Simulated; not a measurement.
# BiAgCs2Br6P, PBE: a self-consistent calculation at fixed positions

Program: an electronic-structure code (development build), plane waves with its own PAW datasets. The cell is a crystal's, with a point defect. It was generated, and needn't be a real material.

## Input

Lengths are in Å, energies in eV and positions fractional. Keys for the starting density, mixing and convergence are left out.

```yaml
crystal:
  lattice:
    - [-0.144246, 5.772386, 5.627903]
    - [5.784854, 0.045002, 5.438655]
    - [5.922117, 5.720402, -0.092262]
  atoms:
    - { symbol: Bi, position: [0.000937, 0.993487, 0.997978] }
    - { symbol: Ag, position: [0.501245, 0.518883, 0.494273] }
    - { symbol: Cs, position: [0.236194, 0.270044, 0.2438] }
    - { symbol: Cs, position: [0.757893, 0.745349, 0.749001] }
    - { symbol: Br, position: [0.233626, 0.754968, 0.236122] }
    - { symbol: Br, position: [0.264188, 0.747312, 0.748736] }
    - { symbol: Br, position: [0.739706, 0.258013, 0.749915] }
    - { symbol: Br, position: [0.751578, 0.235172, 0.265904] }
    - { symbol: Br, position: [0.252849, 0.240807, 0.744311] }
    - { symbol: Br, position: [0.73807, 0.756495, 0.244786] }
    - { symbol: P, position: [0.516821, 0.839903, 0.468097] }
kpoints:
  mp_grid: { grid: [3, 3, 3], shift: [0.5, 0.5, 0.0] }
magnetization:
  spin_polarized: false
scf:
  occupations: { method: gaussian, width: 0.0951 }
  lower_state_search: "off"
hamiltonian:
  pseudopotentials: { kind: paw }
  xc: pbe
basis:
  ecutwfc: 420
```

## Result

- Free energy: -48789.2796 eV per cell, -4435.3891 eV per atom (its zero depends on the PAW datasets)
- Energy extrapolated to zero smearing: -48789.2547 eV per cell
- Valence electrons: 99
- k-points at the start of the run: 14
- Spin: not polarised

Electrons near each atom are the smooth valence density's integral over a sphere (radii in Å: Bi 1.40, Ag 1.40, Cs 1.40, Br 1.40, P 1.39). The spheres may overlap, only waves up to 11 Å⁻¹ are summed, and the values aren't ionic charges.

| Atom | Electrons |
|---|---|
| Bi 1 | 12.69 |
| Ag 2 | 17.98 |
| Cs 3 | 6.68 |
| Cs 4 | 6.68 |
| Br 5 | 6.09 |
| Br 6 | 6.19 |
| Br 7 | 6.07 |
| Br 8 | 6.03 |
| Br 9 | 6.07 |
| Br 10 | 6.46 |
| P 11 | 5.03 |

Long-wave Fourier components of the smooth valence density, as its integral over the cell times exp(-iG·r), in electrons:

| h k l | d, Å | Re | Im |
|---|---|---|---|
| 1 0 0 | 6.774 | -8.50 | 0.52 |
| 0 0 1 | 6.689 | -8.50 | -1.15 |
| 1 1 1 | 6.552 | -1.53 | 5.62 |
| 0 1 0 | 6.480 | -2.39 | 5.75 |
| 0 1 1 | 5.920 | 25.8 | -3.64 |
| 1 0 1 | 5.723 | 30.8 | -1.40 |
| 1 1 0 | 5.574 | 24.6 | -4.13 |
| 1 0 -1 | 4.161 | 29.3 | -1.38 |
| 1 -1 0 | 4.116 | 24.3 | 4.44 |
| 1 1 2 | 4.114 | 25.1 | -2.33 |
| 2 1 1 | 4.028 | 24.2 | -6.40 |
| 1 2 1 | 3.963 | 23.7 | -0.71 |
| 0 1 -1 | 3.959 | 23.2 | -2.88 |
| 1 -1 -1 | 3.595 | -5.72 | -4.31 |

This state isn't known to be the ground state.
